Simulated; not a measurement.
# Sr2O3Ti, B3LYP: a self-consistent calculation at fixed positions

Program: an electronic-structure code (development build), plane waves with its own PAW datasets. The cell is a known structure type with other elements put in, at an estimated volume. It was generated, and needn't be a real material.

## Input

Lengths are in Å, energies in eV and positions fractional. Keys for the starting density, mixing and convergence are left out.

```yaml
crystal:
  lattice:
    - [2.489035, 2.550125, 0.0]
    - [2.489035, -2.550125, 0.0]
    - [1.575221, 0.0, -11.137782]
  atoms:
    - { symbol: Sr, position: [0.433, 0.433, 0.728] }
    - { symbol: Sr, position: [0.567, 0.567, 0.272] }
    - { symbol: O, position: [0.0, 0.0, 0.657] }
    - { symbol: O, position: [0.0, 0.0, 0.343] }
    - { symbol: Ti, position: [0.0, 0.0, 0.5], spin: 1.0 }
    - { symbol: O, position: [0.5, 0.5, 0.5] }
kpoints:
  mp_grid: { grid: [3, 3, 1], shift: [0, 0, 0] }
magnetization:
  spin_polarized: true
scf:
  occupations: { method: fermi_dirac, width: 0.0389 }
  lower_state_search: full
hamiltonian:
  pseudopotentials: { kind: paw }
  xc: b3lyp
basis:
  ecutwfc: 420
```

## Result

- Free energy: -11332.2585 eV per cell, -1888.7098 eV per atom (its zero depends on the PAW datasets)
- Energy extrapolated to zero smearing: -11332.2585 eV per cell
- Valence electrons: 50
- Spin: collinear
- Total spin moment of the cell: about 1.1 μB

Electrons near each atom are the smooth valence density's integral over a sphere (radii in Å: Sr 1.40, O 0.95, Ti 1.40). The spheres may overlap, only waves up to 11 Å⁻¹ are summed, and the values aren't ionic charges. The spin moments are the program's own, from other spheres that don't overlap.

| Atom | Electrons | Spin moment, μB |
|---|---|---|
| Sr 1 | 8.05 | 0.00 |
| Sr 2 | 8.05 | 0.00 |
| O 3 | 5.80 | -0.01 |
| O 4 | 5.80 | -0.01 |
| Ti 5 | 11.76 | 0.61 |
| O 6 | 5.62 | 0.03 |

Long-wave Fourier components of the smooth valence density, as its integral over the cell times exp(-iG·r), in electrons:

| h k l | d, Å | Re | Im |
|---|---|---|---|
| 0 0 1 | 11.138 | -26.4 | 0.00 |
| 0 0 2 | 5.569 | -3.01 | 0.00 |
| 0 0 3 | 3.713 | 1.59 | 0.00 |
| 0 1 0 | 3.544 | 3.11 | 0.00 |
| 1 0 0 | 3.544 | 3.10 | 0.00 |
| 0 1 1 | 3.480 | -2.72 | 0.00 |
| 1 0 1 | 3.480 | -2.72 | 0.00 |
| 0 1 -1 | 3.283 | -11.0 | 0.00 |
| 1 0 -1 | 3.283 | -11.0 | 0.00 |
| 0 1 2 | 3.137 | 6.45 | 0.00 |
| 1 0 2 | 3.137 | 6.45 | 0.00 |
| 0 1 -2 | 2.862 | 7.75 | 0.00 |
| 1 0 -2 | 2.862 | 7.75 | 0.00 |
| 0 0 4 | 2.784 | 12.4 | 0.00 |

This state isn't known to be the ground state. A hybrid can settle in a wrong state on a partly filled d or f shell, so these values are doubtful.
